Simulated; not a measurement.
# Ir4C2B4Ce2, PBE: a self-consistent calculation at fixed positions

Program: an electronic-structure code (development build), plane waves with its own PAW datasets. The cell is strained, with displaced atoms. It was generated, and needn't be a real material.

## Input

Lengths are in Å, energies in eV and positions fractional. Keys for the starting density, mixing and convergence are left out.

```yaml
crystal:
  lattice:
    - [-0.039238, 7.551405, 0.00956]
    - [3.844482, -0.019619, -0.020338]
    - [1.939795, 1.871611, -5.158441]
  atoms:
    - { symbol: Ir, position: [0.386096, 0.203794, 0.501584] }
    - { symbol: Ir, position: [0.866101, 0.255823, 0.50333] }
    - { symbol: Ir, position: [0.137747, 0.771755, 0.501008] }
    - { symbol: Ir, position: [0.621605, 0.749436, 0.521296] }
    - { symbol: C, position: [0.996282, 0.014477, 0.004986] }
    - { symbol: C, position: [0.491577, 0.989325, 0.005989] }
    - { symbol: B, position: [0.067664, 0.137839, 0.707714] }
    - { symbol: B, position: [0.579645, 0.159075, 0.69596] }
    - { symbol: B, position: [0.431047, 0.854763, 0.283008] }
    - { symbol: B, position: [0.922136, 0.874909, 0.290021] }
    - { symbol: Ce, position: [0.243557, 0.516883, 0.011609] }
    - { symbol: Ce, position: [0.748444, 0.470559, 0.029557] }
kpoints:
  mp_grid: { grid: [3, 5, 4], shift: [0.0, 0.0, 0.0] }
magnetization:
  spin_polarized: false
scf:
  occupations: { method: fermi_dirac }
  lower_state_search: "off"
hamiltonian:
  pseudopotentials: { kind: paw }
  xc: pbe
basis:
  ecutwfc: 420
```

## Result

- Free energy: -62023.9974 eV per cell, -5168.6665 eV per atom (its zero depends on the PAW datasets)
- Energy extrapolated to zero smearing: -62023.8658 eV per cell
- Valence electrons: 112
- k-points at the start of the run: 31
- Spin: not polarised

Electrons near each atom are the smooth valence density's integral over a sphere (radii in Å: Ir 1.40, C 1.06, B 1.15, Ce 1.40). The spheres may overlap, only waves up to 11 Å⁻¹ are summed, and the values aren't ionic charges.

| Atom | Electrons |
|---|---|
| Ir 1 | 16.53 |
| Ir 2 | 16.47 |
| Ir 3 | 16.40 |
| Ir 4 | 16.55 |
| C 5 | 4.21 |
| C 6 | 4.16 |
| B 7 | 3.45 |
| B 8 | 3.71 |
| B 9 | 3.73 |
| B 10 | 3.57 |
| Ce 11 | 9.38 |
| Ce 12 | 9.38 |

Long-wave Fourier components of the smooth valence density, as its integral over the cell times exp(-iG·r), in electrons:

| h k l | d, Å | Re | Im |
|---|---|---|---|
| 1 0 0 | 7.095 | -2.16 | 0.51 |
| 0 0 1 | 5.150 | -35.0 | -0.12 |
| 1 0 1 | 5.074 | 2.04 | -1.59 |
| 1 0 -1 | 3.621 | 2.52 | 0.35 |
| 0 1 1 | 3.614 | -7.91 | 0.54 |
| 0 1 0 | 3.589 | 2.71 | -0.33 |
| 2 0 0 | 3.548 | -3.01 | -0.18 |
| 2 0 1 | 3.542 | 0.47 | 1.29 |
| 1 -1 0 | 3.387 | -5.35 | -2.78 |
| 1 1 1 | 3.370 | 1.35 | 2.34 |
| 1 -1 -1 | 3.089 | 3.09 | 2.63 |
| 1 1 0 | 3.045 | 1.94 | -3.86 |
| 1 0 2 | 2.740 | 1.45 | 1.36 |
| 2 -1 0 | 2.708 | -18.4 | 2.96 |

This state isn't known to be the ground state.
